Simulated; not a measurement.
# SSc, a composed functional: a self-consistent calculation at fixed positions

Program: an electronic-structure code (development build), plane waves with its own PAW datasets. The cell is a known structure type with other elements put in, then strained and with its atoms displaced. It was generated, and needn't be a real material.

## Input

Lengths are in Å, energies in eV and positions fractional. Keys for the starting density, mixing and convergence are left out.

```yaml
crystal:
  lattice:
    - [0.037755, 2.686236, 2.663067]
    - [2.699737, 0.049064, 2.651758]
    - [2.680975, 2.656164, 0.067826]
  atoms:
    - { symbol: S, position: [0.507543, 0.501847, 0.492873] }
    - { symbol: Sc, position: [0.011529, 0.986599, 0.985232] }
kpoints:
  mp_grid: { grid: [6, 6, 6], shift: [0.5, 0.0, 0.0] }
magnetization:
  spin_polarized: false
scf:
  occupations: { method: fermi_dirac, width: 0.0115 }
  lower_state_search: "off"
hamiltonian:
  pseudopotentials: { kind: paw }
  xc: { exchange: r2scan, correlation: pbe }
basis:
  ecutwfc: 500
```

## Result

- Free energy: -3050.7410 eV per cell, -1525.3705 eV per atom (its zero depends on the PAW datasets)
- Energy extrapolated to zero smearing: -3050.7408 eV per cell
- Valence electrons: 17
- k-points at the start of the run: 108
- Spin: not polarised

Electrons near each atom are the smooth valence density's integral over a sphere (radii in Å: S 1.32, Sc 1.40). The spheres may overlap, only waves up to 11 Å⁻¹ are summed, and the values aren't ionic charges.

| Atom | Electrons |
|---|---|
| S 1 | 5.56 |
| Sc 2 | 9.54 |

Long-wave Fourier components of the smooth valence density, as its integral over the cell times exp(-iG·r), in electrons:

| h k l | d, Å | Re | Im |
|---|---|---|---|
| 1 1 1 | 3.116 | 3.62 | 0.74 |
| 1 0 0 | 3.058 | 3.62 | -0.34 |
| 0 1 0 | 3.040 | 3.61 | 0.58 |
| 0 0 1 | 3.011 | 3.60 | 0.47 |
| 0 1 1 | 2.671 | 7.71 | 1.08 |
| 1 0 1 | 2.646 | 7.68 | 0.11 |
| 1 1 0 | 2.622 | 7.57 | -0.05 |
| 1 2 1 | 1.891 | 4.26 | 0.68 |
| 2 1 1 | 1.891 | 4.32 | 0.08 |
| 1 1 2 | 1.886 | 4.23 | 0.74 |
| 1 -1 0 | 1.873 | 4.20 | -0.59 |
| 1 0 -1 | 1.852 | 4.07 | -0.64 |
| 0 1 -1 | 1.835 | 4.04 | -0.06 |
| 1 2 2 | 1.624 | 2.70 | 0.80 |

This state isn't known to be the ground state.
